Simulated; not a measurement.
# AuZn, PBE: a self-consistent calculation at fixed positions

Program: an electronic-structure code (development build), plane waves with its own PAW datasets. The cell matches entry 1510322 of the Crystallography Open Database, at 0.986 times its volume per atom.

## Input

Lengths are in Å, energies in eV and positions fractional. Keys for the starting density, mixing and convergence are left out.

```yaml
crystal:
  lattice:
    - [3.132322, 0.0, 0.0]
    - [0.0, 3.132322, 0.0]
    - [0.0, 0.0, 3.132322]
  atoms:
    - { symbol: Au, position: [0.0, 0.0, 0.0] }
    - { symbol: Zn, position: [0.5, 0.5, 0.5] }
kpoints:
  mp_grid: { grid: [6, 6, 6], shift: [0.0, 0.0, 0.0] }
magnetization:
  spin_polarized: false
scf:
  occupations: { method: fermi_dirac }
  lower_state_search: "off"
hamiltonian:
  pseudopotentials: { kind: paw }
  xc: pbe
basis:
  ecutwfc: 420
```

## Result

- Free energy: -16468.7223 eV per cell, -8234.3611 eV per atom (its zero depends on the PAW datasets)
- Energy extrapolated to zero smearing: -16468.7088 eV per cell
- Valence electrons: 31
- k-points at the start of the run: 20
- Spin: not polarised

Electrons near each atom are the smooth valence density's integral over a sphere (radii in Å: Au 1.40, Zn 1.40). The spheres may overlap, only waves up to 11 Å⁻¹ are summed, and the values aren't ionic charges.

| Atom | Electrons |
|---|---|
| Au 1 | 17.96 |
| Zn 2 | 11.49 |

Long-wave Fourier components of the smooth valence density, as its integral over the cell times exp(-iG·r), in electrons:

| h k l | d, Å | Re | Im |
|---|---|---|---|
| 0 0 1 | 3.132 | 3.53 | 0.00 |
| 0 1 0 | 3.132 | 3.53 | 0.00 |
| 1 0 0 | 3.132 | 3.53 | 0.00 |
| 0 1 1 | 2.215 | 15.1 | 0.00 |
| 0 1 -1 | 2.215 | 15.1 | 0.00 |
| 1 0 1 | 2.215 | 15.1 | 0.00 |
| 1 0 -1 | 2.215 | 15.1 | 0.00 |
| 1 1 0 | 2.215 | 15.1 | 0.00 |
| 1 -1 0 | 2.215 | 15.1 | 0.00 |
| 0 0 2 | 1.566 | 9.34 | 0.00 |
| 0 2 0 | 1.566 | 9.34 | 0.00 |
| 2 0 0 | 1.566 | 9.34 | 0.00 |
| 0 1 2 | 1.401 | -1.42 | 0.00 |
| 0 1 -2 | 1.401 | -1.42 | 0.00 |

This state isn't known to be the ground state.
